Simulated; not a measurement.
# Al2F10Mn2, LDA +U: a self-consistent calculation at fixed positions

Program: an electronic-structure code (development build), plane waves with its own PAW datasets. The cell matches entry 1533057 of the Crystallography Open Database, at 0.992 times its volume per atom.

## Input

Lengths are in Å, energies in eV and positions fractional. Keys for the starting density, mixing and convergence are left out.

```yaml
crystal:
  lattice:
    - [-9.51461832, 0.0, 0.0]
    - [0.0, -4.91189677, 1.78523761]
    - [0.0, 4.91189677, 1.78523761]
  atoms:
    - { symbol: Al, position: [0.75, 0.818, 0.226] }
    - { symbol: Al, position: [0.25, 0.226, 0.818] }
    - { symbol: F, position: [0.885, 0.721, 0.379] }
    - { symbol: F, position: [0.115, 0.379, 0.721] }
    - { symbol: F, position: [0.615, 0.721, 0.379] }
    - { symbol: F, position: [0.385, 0.379, 0.721] }
    - { symbol: F, position: [0.75, 0.286, 0.678] }
    - { symbol: F, position: [0.25, 0.678, 0.286] }
    - { symbol: F, position: [0.888, 0.938, 0.062] }
    - { symbol: F, position: [0.112, 0.062, 0.938] }
    - { symbol: F, position: [0.612, 0.938, 0.062] }
    - { symbol: F, position: [0.388, 0.062, 0.938] }
    - { symbol: Mn, position: [0.0, 0.499, 0.499] }
    - { symbol: Mn, position: [0.5, 0.499, 0.499] }
kpoints:
  mp_grid: { grid: [2, 5, 5], shift: [0.5, 0.0, 0.0] }
magnetization:
  spin_polarized: false
scf:
  occupations: { method: fermi_dirac }
  lower_state_search: "off"
hamiltonian:
  pseudopotentials: { kind: paw }
  xc: lda
  hubbard:
    projectors: all-electron-ortho-atomic
    sites: [{ species: Mn, l: d, u_eff: 5.68 }]
basis:
  ecutwfc: 420
```

## Result

- Free energy: -16646.7132 eV per cell, -1189.0509 eV per atom (its zero depends on the PAW datasets)
- Energy extrapolated to zero smearing: -16646.5844 eV per cell
- Valence electrons: 106
- k-points at the start of the run: 9
- Spin: not polarised

Electrons near each atom are the smooth valence density's integral over a sphere (radii in Å: Al 1.40, F 0.96, Mn 1.40). The spheres may overlap, only waves up to 11 Å⁻¹ are summed, and the values aren't ionic charges.

| Atom | Electrons |
|---|---|
| Al 1 | 4.71 |
| Al 2 | 4.71 |
| F 3 | 6.75 |
| F 4 | 6.75 |
| F 5 | 6.75 |
| F 6 | 6.75 |
| F 7 | 6.82 |
| F 8 | 6.82 |
| F 9 | 6.71 |
| F 10 | 6.71 |
| F 11 | 6.71 |
| F 12 | 6.71 |
| Mn 13 | 14.21 |
| Mn 14 | 14.21 |

Eigenvalues of the Hubbard occupation matrices (for one spin):

- Mn 13 3d: 0.07 0.10 0.54 0.99 1.00
- Mn 14 3d: 0.07 0.10 0.54 0.99 1.00

Long-wave Fourier components of the smooth valence density, as its integral over the cell times exp(-iG·r), in electrons:

| h k l | d, Å | Re | Im |
|---|---|---|---|
| 0 1 -1 | 4.912 | 17.1 | 0.00 |
| 2 0 0 | 4.757 | 17.0 | 0.00 |
| 1 1 -1 | 4.365 | -6.47 | 0.00 |
| 1 -1 1 | 4.365 | 6.47 | 0.00 |
| 2 1 -1 | 3.417 | 33.0 | 0.00 |
| 2 -1 1 | 3.417 | 33.0 | 0.00 |
| 0 0 1 | 3.356 | -14.5 | 2.77 |
| 0 1 0 | 3.356 | -14.5 | 2.77 |
| 1 0 1 | 3.165 | 8.31 | -5.48 |
| 1 0 -1 | 3.165 | -8.31 | -5.48 |
| 1 1 0 | 3.165 | -8.31 | 5.48 |
| 1 -1 0 | 3.165 | 8.31 | 5.48 |
| 2 0 1 | 2.742 | -14.3 | 0.68 |
| 2 0 -1 | 2.742 | -14.3 | -0.68 |

A later search on this cell and these settings reached a state 15 meV per atom lower, so the state above isn't the ground state.
